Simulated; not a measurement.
# B2, B3LYP: a self-consistent calculation at fixed positions

Program: an electronic-structure code (development build), plane waves with its own PAW datasets. The system is an isolated atom, molecule or cluster in a periodic box.

## Input

Lengths are in Å, energies in eV and positions fractional. Keys for the starting density, mixing and convergence are left out.

```yaml
crystal:
  lattice:
    - [11.349987, 0.0, 0.0]
    - [0.0, 11.349987, 0.0]
    - [0.0, 0.0, 11.349987]
  atoms:
    - { symbol: B, position: [0.5, 0.5, 0.430409261], spin: 0.5 }
    - { symbol: B, position: [0.5, 0.5, 0.569590739], spin: 0.5 }
kpoints:
  mp_grid: { grid: [1, 1, 1], shift: [0, 0, 0] }
magnetization:
  spin_polarized: true
scf:
  occupations: { method: gaussian, width: 0.1134 }
hamiltonian:
  pseudopotentials: { kind: paw }
  xc: b3lyp
basis:
  ecutwfc: 420
total_charge: 1
```

## Result

- Free energy: -297.3396 eV per cell, -148.6698 eV per atom (its zero depends on the PAW datasets)
- Energy extrapolated to zero smearing: -297.3396 eV per cell
- Valence electrons: 5
- k-points at the start of the run: 1
- Spin: collinear
- Total spin moment of the cell: about 1.0 μB

Electrons near each atom are the smooth valence density's integral over a sphere (radii in Å: B 1.15). The spheres may overlap, only waves up to 11 Å⁻¹ are summed, and the values aren't ionic charges. The spin moments are the program's own, from other spheres that don't overlap.

| Atom | Electrons | Spin moment, μB |
|---|---|---|
| B 1 | 2.21 | -0.08 |
| B 2 | 2.23 | 0.36 |

Long-wave Fourier components of the smooth valence density, as its integral over the cell times exp(-iG·r), in electrons:

| h k l | d, Å | Re | Im |
|---|---|---|---|
| 0 0 1 | 11.350 | -4.29 | 0.00 |
| 0 1 0 | 11.350 | -4.70 | 0.00 |
| 1 0 0 | 11.350 | -4.78 | 0.00 |
| 0 1 1 | 8.026 | 4.04 | 0.00 |
| 0 1 -1 | 8.026 | 4.04 | 0.00 |
| 1 0 1 | 8.026 | 4.10 | 0.00 |
| 1 0 -1 | 8.026 | 4.10 | 0.00 |
| 1 1 0 | 8.026 | 4.50 | 0.00 |
| 1 -1 0 | 8.026 | 4.50 | 0.00 |
| 1 1 1 | 6.553 | -3.87 | 0.00 |
| 1 1 -1 | 6.553 | -3.87 | 0.00 |
| 1 -1 1 | 6.553 | -3.87 | 0.00 |
| 1 -1 -1 | 6.553 | -3.87 | 0.00 |
| 0 0 2 | 5.675 | 2.62 | -0.02 |

This state isn't known to be the ground state.
